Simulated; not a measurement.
# B2YCo3, PBE0: a self-consistent calculation at fixed positions

Program: an electronic-structure code (development build), plane waves with its own PAW datasets. The cell is a known structure type with other elements put in, at an estimated volume. It was generated, and needn't be a real material.

## Input

Lengths are in Å, energies in eV and positions fractional. Keys for the starting density, mixing and convergence are left out.

```yaml
crystal:
  lattice:
    - [2.601861, 4.501527, 0.0]
    - [2.601861, -4.501527, 0.0]
    - [0.019686, 0.0, -2.968699]
  atoms:
    - { symbol: B, position: [0.332, 0.668, 0.0] }
    - { symbol: B, position: [0.668, 0.332, 0.0] }
    - { symbol: "Y", position: [0.0, 0.0, 0.0] }
    - { symbol: Co, position: [0.5, 0.0, 0.5] }
    - { symbol: Co, position: [0.0, 0.5, 0.5] }
    - { symbol: Co, position: [0.5, 0.5, 0.5] }
kpoints:
  mp_grid: { grid: [2, 2, 4], shift: [0, 0, 0] }
magnetization:
  spin_polarized: false
scf:
  occupations: { method: fermi_dirac, width: 0.1419 }
hamiltonian:
  pseudopotentials: { kind: paw }
  xc: pbe0
basis:
  ecutwfc: 420
```

## Result

The hybrid ran on the mesh above. Its free energy and density were then corrected to a 4×4×6 mesh, by adding the change that a PBE run showed between the two meshes.

- Free energy: -19536.7673 eV per cell, -3256.1279 eV per atom (its zero depends on the PAW datasets)
- Valence electrons: 68
- k-points at the start of the run: 9
- Spin: not polarised

Electrons near each atom are the smooth valence density's integral over a sphere (radii in Å: B 1.15, Y 1.40, Co 1.39). The spheres may overlap, only waves up to 11 Å⁻¹ are summed, and the values aren't ionic charges.

| Atom | Electrons |
|---|---|
| B 1 | 2.86 |
| B 2 | 2.86 |
| Y 3 | 8.92 |
| Co 4 | 17.25 |
| Co 5 | 17.25 |
| Co 6 | 17.20 |

Long-wave Fourier components of the smooth valence density, as its integral over the cell times exp(-iG·r), in electrons:

| h k l | d, Å | Re | Im |
|---|---|---|---|
| 0 1 0 | 4.505 | -9.25 | 0.00 |
| 1 0 0 | 4.505 | -9.25 | 0.00 |
| 1 -1 0 | 4.502 | -9.38 | 0.00 |
| 0 0 1 | 2.969 | -29.9 | 0.00 |
| 1 1 0 | 2.602 | -5.41 | 0.00 |
| 1 -2 0 | 2.600 | -5.36 | 0.00 |
| 2 -1 0 | 2.600 | -5.36 | 0.00 |
| 0 1 1 | 2.486 | 14.5 | 0.00 |
| 1 0 1 | 2.486 | 14.5 | 0.00 |
| 1 -1 1 | 2.478 | 14.4 | 0.00 |
| 1 -1 -1 | 2.478 | 14.4 | 0.00 |
| 0 1 -1 | 2.472 | 14.4 | 0.00 |
| 1 0 -1 | 2.472 | 14.4 | 0.00 |
| 0 2 0 | 2.253 | 34.2 | 0.00 |

This state isn't known to be the ground state.
